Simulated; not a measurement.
# Ti2O6BaPr, PBE: a self-consistent calculation at fixed positions

Program: an electronic-structure code (development build), plane waves with its own PAW datasets. The cell is a known structure type with other elements put in, at an estimated volume. It was generated, and needn't be a real material.

## Input

Lengths are in Å, energies in eV and positions fractional. Keys for the starting density, mixing and convergence are left out.

```yaml
crystal:
  lattice:
    - [4.010286, 0.0, 0.0]
    - [0.0, 4.010286, 0.0]
    - [0.0, 0.0, 7.830943]
  atoms:
    - { symbol: Ti, position: [0.5, 0.5, 0.25], spin: 1.0 }
    - { symbol: Ti, position: [0.5, 0.5, 0.75], spin: 1.0 }
    - { symbol: O, position: [0.5, 0.0, 0.2217] }
    - { symbol: O, position: [0.0, 0.5, 0.2217] }
    - { symbol: O, position: [0.5, 0.0, 0.7783] }
    - { symbol: O, position: [0.0, 0.5, 0.7783] }
    - { symbol: Ba, position: [0.0, 0.0, 0.0] }
    - { symbol: Pr, position: [0.0, 0.0, 0.5], spin: 2.0 }
    - { symbol: O, position: [0.5, 0.5, 0.0] }
    - { symbol: O, position: [0.5, 0.5, 0.5] }
kpoints:
  mp_grid: { grid: [5, 5, 3], shift: [0.0, 0.0, 0.5] }
magnetization:
  spin_polarized: true
  magnetic_field: 16.37
scf:
  occupations: { method: gaussian, width: 0.0301 }
hamiltonian:
  pseudopotentials: { kind: paw }
  xc: pbe
basis:
  ecutwfc: 420
```

## Result

- Free energy: -21302.8203 eV per cell, -2130.2820 eV per atom (its zero depends on the PAW datasets)
- Energy extrapolated to zero smearing: -21302.8191 eV per cell
- Valence electrons: 83
- k-points at the start of the run: 38 (the crystal's symmetry wasn't imposed)
- Spin: collinear
- Total spin moment of the cell: about 2.8 μB

Electrons near each atom are the smooth valence density's integral over a sphere (radii in Å: Ti 1.40, O 0.95, Ba 1.40, Pr 1.40). The spheres may overlap, only waves up to 11 Å⁻¹ are summed, and the values aren't ionic charges. The spin moments are the program's own, from other spheres that don't overlap.

| Atom | Electrons | Spin moment, μB |
|---|---|---|
| Ti 1 | 11.78 | 0.10 |
| Ti 2 | 11.78 | 0.10 |
| O 3 | 5.69 | -0.01 |
| O 4 | 5.69 | -0.01 |
| O 5 | 5.69 | -0.01 |
| O 6 | 5.69 | -0.01 |
| Ba 7 | 7.53 | 0.00 |
| Pr 8 | 10.36 | 2.40 |
| O 9 | 5.72 | 0.00 |
| O 10 | 5.72 | -0.02 |

Long-wave Fourier components of the smooth valence density, as its integral over the cell times exp(-iG·r), in electrons:

| h k l | d, Å | Re | Im |
|---|---|---|---|
| 0 0 1 | 7.831 | 1.43 | 0.00 |
| 0 1 0 | 4.010 | -14.5 | 0.00 |
| 1 0 0 | 4.010 | -14.5 | 0.00 |
| 0 0 2 | 3.916 | -13.3 | 0.00 |
| 0 1 1 | 3.570 | -2.41 | 0.00 |
| 0 1 -1 | 3.570 | -2.41 | 0.00 |
| 1 0 1 | 3.570 | -2.40 | 0.00 |
| 1 0 -1 | 3.570 | -2.40 | 0.00 |
| 1 1 0 | 2.836 | 13.4 | 0.00 |
| 1 -1 0 | 2.836 | 13.4 | 0.00 |
| 0 1 2 | 2.802 | 13.2 | 0.00 |
| 0 1 -2 | 2.802 | 13.2 | 0.00 |
| 1 0 2 | 2.802 | 13.2 | 0.00 |
| 1 0 -2 | 2.802 | 13.2 | 0.00 |

This state isn't known to be the ground state. An open f shell has many self-consistent states, and a run often ends in a higher one.
